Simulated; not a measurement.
# Cs2F6Co, PBE: a self-consistent calculation at fixed positions

Program: an electronic-structure code (development build), plane waves with its own PAW datasets. The cell is strained, with displaced atoms. It was generated, and needn't be a real material.

## Input

Lengths are in Å, energies in eV and positions fractional. Keys for the starting density, mixing and convergence are left out.

```yaml
crystal:
  lattice:
    - [0.155829, 4.530325, 4.371326]
    - [4.603614, 0.093004, 4.434151]
    - [4.417613, 4.407149, 0.279005]
  atoms:
    - { symbol: Cs, position: [0.248299, 0.254777, 0.256208] }
    - { symbol: Cs, position: [0.743321, 0.748788, 0.750022] }
    - { symbol: F, position: [0.796192, 0.197624, 0.189569] }
    - { symbol: F, position: [0.190101, 0.810627, 0.196653] }
    - { symbol: F, position: [0.212267, 0.803928, 0.789779] }
    - { symbol: F, position: [0.804256, 0.192987, 0.806252] }
    - { symbol: F, position: [0.190182, 0.196999, 0.809763] }
    - { symbol: F, position: [0.811316, 0.797952, 0.196806] }
    - { symbol: Co, position: [0.999254, 0.995674, 0.99743] }
kpoints:
  mp_grid: { grid: [4, 4, 4], shift: [0.5, 0.5, 0.0] }
magnetization:
  spin_polarized: false
scf:
  occupations: { method: fermi_dirac }
  lower_state_search: "off"
hamiltonian:
  pseudopotentials: { kind: paw }
  xc: pbe
basis:
  ecutwfc: 420
```

## Result

- Free energy: -21320.9566 eV per cell, -2368.9952 eV per atom (its zero depends on the PAW datasets)
- Energy extrapolated to zero smearing: -21320.8262 eV per cell
- Valence electrons: 77
- k-points at the start of the run: 32
- Spin: not polarised

Electrons near each atom are the smooth valence density's integral over a sphere (radii in Å: Cs 1.40, F 0.96, Co 1.39). The spheres may overlap, only waves up to 11 Å⁻¹ are summed, and the values aren't ionic charges.

| Atom | Electrons |
|---|---|
| Cs 1 | 6.71 |
| Cs 2 | 6.71 |
| F 3 | 6.73 |
| F 4 | 6.75 |
| F 5 | 6.72 |
| F 6 | 6.76 |
| F 7 | 6.77 |
| F 8 | 6.80 |
| Co 9 | 20.51 |

Long-wave Fourier components of the smooth valence density, as the integral over the cell of the density times exp(-iG·r), in electrons:

| h k l | d, Å | Re | Im |
|---|---|---|---|
| 1 1 1 | 5.252 | 29.1 | 0.80 |
| 0 1 0 | 5.101 | 27.5 | 0.39 |
| 1 0 0 | 5.003 | 27.2 | 0.01 |
| 0 0 1 | 4.816 | 27.1 | 0.38 |
| 0 1 1 | 4.422 | 18.9 | 0.01 |
| 1 0 1 | 4.418 | 19.3 | 0.30 |
| 1 1 0 | 4.250 | 19.4 | -0.12 |
| 1 2 1 | 3.192 | 13.2 | 0.38 |
| 2 1 1 | 3.143 | 13.2 | 0.87 |
| 1 -1 0 | 3.141 | 12.6 | -0.31 |
| 1 1 2 | 3.110 | 12.8 | -0.42 |
| 0 1 -1 | 2.989 | 12.3 | -0.87 |
| 1 0 -1 | 2.950 | 11.7 | 1.12 |
| 1 2 2 | 2.723 | 8.55 | 0.13 |

This state isn't known to be the ground state. Spin polarisation was switched off, and a magnetic state may lie much lower.
